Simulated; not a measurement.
# ScV2O8K3, PBE: a self-consistent calculation at fixed positions

Program: an electronic-structure code (development build), plane waves with its own PAW datasets. The cell is strained, with displaced atoms. It was generated, and needn't be a real material.

## Input

Lengths are in Å, energies in eV and positions fractional. Keys for the starting density, mixing and convergence are left out.

```yaml
crystal:
  lattice:
    - [5.70575786, 0.00583413, 0.03770594]
    - [-2.84782642, 5.08405515, 0.07647983]
    - [0.04889775, 0.14275474, 7.53286871]
  atoms:
    - { symbol: Sc, position: [0.00266953, 0.00094431, 0.5050946] }
    - { symbol: V, position: [0.66063307, 0.33086203, 0.74275214] }
    - { symbol: V, position: [0.32994282, 0.66944975, 0.25390863] }
    - { symbol: O, position: [0.6679821, 0.33557952, 0.96791016] }
    - { symbol: O, position: [0.33419127, 0.66730006, 0.03256856] }
    - { symbol: O, position: [0.34446206, 0.17060682, 0.66682578] }
    - { symbol: O, position: [0.83562928, 0.17373505, 0.66692684] }
    - { symbol: O, position: [0.82930899, 0.65952886, 0.66229176] }
    - { symbol: O, position: [0.1744363, 0.34174279, 0.33470516] }
    - { symbol: O, position: [0.16805305, 0.83009761, 0.33382121] }
    - { symbol: O, position: [0.65563937, 0.82506199, 0.33460492] }
    - { symbol: K, position: [0.66764227, 0.33645948, 0.31249587] }
    - { symbol: K, position: [0.32893226, 0.66369911, 0.68916448] }
    - { symbol: K, position: [0.99680769, 0.99935177, 0.0019042] }
kpoints:
  mp_grid: { grid: [4, 4, 3], shift: [0.5, 0.0, 0.5] }
magnetization:
  spin_polarized: false
scf:
  occupations: { method: methfessel_paxton, width: 0.011 }
  lower_state_search: "off"
hamiltonian:
  pseudopotentials: { kind: paw }
  xc: pbe
basis:
  ecutwfc: 420
```

## Result

- Free energy: -17129.5621 eV per cell, -1223.5401 eV per atom (its zero depends on the PAW datasets)
- Energy extrapolated to zero smearing: -17129.5621 eV per cell
- Valence electrons: 112
- k-points at the start of the run: 24
- Spin: not polarised

Electrons near each atom are the smooth valence density's integral over a sphere (radii in Å: Sc 1.40, V 1.40, O 0.95, K 1.40). The spheres may overlap, only waves up to 11 Å⁻¹ are summed, and the values aren't ionic charges.

| Atom | Electrons |
|---|---|
| Sc 1 | 9.92 |
| V 2 | 14.69 |
| V 3 | 14.74 |
| O 4 | 5.64 |
| O 5 | 5.68 |
| O 6 | 5.76 |
| O 7 | 5.72 |
| O 8 | 5.73 |
| O 9 | 5.72 |
| O 10 | 5.74 |
| O 11 | 5.70 |
| K 12 | 7.88 |
| K 13 | 7.88 |
| K 14 | 7.80 |

Long-wave Fourier components of the smooth valence density, as its integral over the cell times exp(-iG·r), in electrons:

| h k l | d, Å | Re | Im |
|---|---|---|---|
| 0 0 1 | 7.528 | -14.8 | 0.17 |
| 0 1 0 | 5.084 | -3.24 | 0.09 |
| 1 0 0 | 4.979 | -3.01 | -0.46 |
| 1 -1 0 | 4.972 | -2.87 | -0.48 |
| 0 1 1 | 4.289 | 11.7 | 0.43 |
| 1 0 1 | 4.211 | -22.9 | 0.02 |
| 1 -1 -1 | 4.162 | -22.8 | 0.18 |
| 0 1 -1 | 4.142 | -23.1 | -0.03 |
| 1 -1 1 | 4.136 | 10.4 | 0.89 |
| 1 0 -1 | 4.097 | 10.6 | 0.09 |
| 0 0 2 | 3.764 | -19.4 | -0.94 |
| 0 1 2 | 3.081 | 18.2 | -0.26 |
| 1 0 2 | 3.047 | 16.3 | 0.00 |
| 1 -1 -2 | 3.011 | 16.1 | 0.37 |

This state isn't known to be the ground state.
